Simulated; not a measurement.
# CaF6Au, r2SCAN: a self-consistent calculation at fixed positions

Program: an electronic-structure code (development build), plane waves with its own PAW datasets. The cell is a known structure type with other elements put in, then strained and with its atoms displaced. It was generated, and needn't be a real material.

## Input

Lengths are in Å, energies in eV and positions fractional. Keys for the starting density, mixing and convergence are left out.

```yaml
crystal:
  lattice:
    - [2.568295, 4.67904, -0.002041]
    - [-2.613711, 4.705262, 0.002858]
    - [-2.603163, 1.5776, 5.058149]
  atoms:
    - { symbol: Ca, position: [0.51204, 0.989027, 0.495121] }
    - { symbol: F, position: [0.240682, 0.843127, 0.789728] }
    - { symbol: F, position: [0.888966, 0.468104, 0.77952] }
    - { symbol: F, position: [0.622956, 0.130941, 0.759915] }
    - { symbol: F, position: [0.757657, 0.147852, 0.218161] }
    - { symbol: F, position: [0.106037, 0.547243, 0.188204] }
    - { symbol: F, position: [0.372025, 0.868109, 0.222149] }
    - { symbol: Au, position: [0.991556, 0.999991, 0.008175] }
kpoints:
  mp_grid: { grid: [4, 5, 4], shift: [0.0, 0.0, 0.5] }
magnetization:
  spin_polarized: false
scf:
  occupations: { method: fermi_dirac }
  lower_state_search: "off"
hamiltonian:
  pseudopotentials: { kind: paw }
  xc: r2scan
basis:
  ecutwfc: 500
```

## Result

- Free energy: -19843.3636 eV per cell, -2480.4205 eV per atom (its zero depends on the PAW datasets)
- Energy extrapolated to zero smearing: -19843.2835 eV per cell
- Valence electrons: 71
- k-points at the start of the run: 40
- Spin: not polarised

Electrons near each atom are the smooth valence density's integral over a sphere (radii in Å: Ca 1.40, F 0.96, Au 1.40). The spheres may overlap, only waves up to 11 Å⁻¹ are summed, and the values aren't ionic charges.

| Atom | Electrons |
|---|---|
| Ca 1 | 8.54 |
| F 2 | 6.71 |
| F 3 | 6.73 |
| F 4 | 6.71 |
| F 5 | 6.77 |
| F 6 | 6.76 |
| F 7 | 6.73 |
| Au 8 | 18.44 |

Long-wave Fourier components of the smooth valence density, as its integral over the cell times exp(-iG·r), in electrons:

| h k l | d, Å | Re | Im |
|---|---|---|---|
| 0 0 1 | 5.056 | 15.9 | -0.56 |
| 1 1 0 | 4.482 | 11.1 | 1.43 |
| 0 1 1 | 4.365 | 8.70 | -0.88 |
| 1 0 0 | 4.327 | 8.75 | 1.32 |
| 1 1 1 | 3.990 | 24.3 | -0.16 |
| 0 1 0 | 3.902 | 23.8 | 1.26 |
| 1 0 -1 | 3.884 | 26.1 | -0.83 |
| 1 1 -1 | 2.949 | 13.9 | 1.74 |
| 0 1 2 | 2.917 | 11.9 | 0.73 |
| 1 0 1 | 2.902 | 14.5 | -1.53 |
| 1 2 1 | 2.690 | 0.10 | -0.18 |
| 2 1 0 | 2.666 | 3.22 | 0.20 |
| 1 -1 -1 | 2.591 | -1.07 | 0.47 |
| 1 1 2 | 2.547 | 6.03 | 0.52 |

This state isn't known to be the ground state.
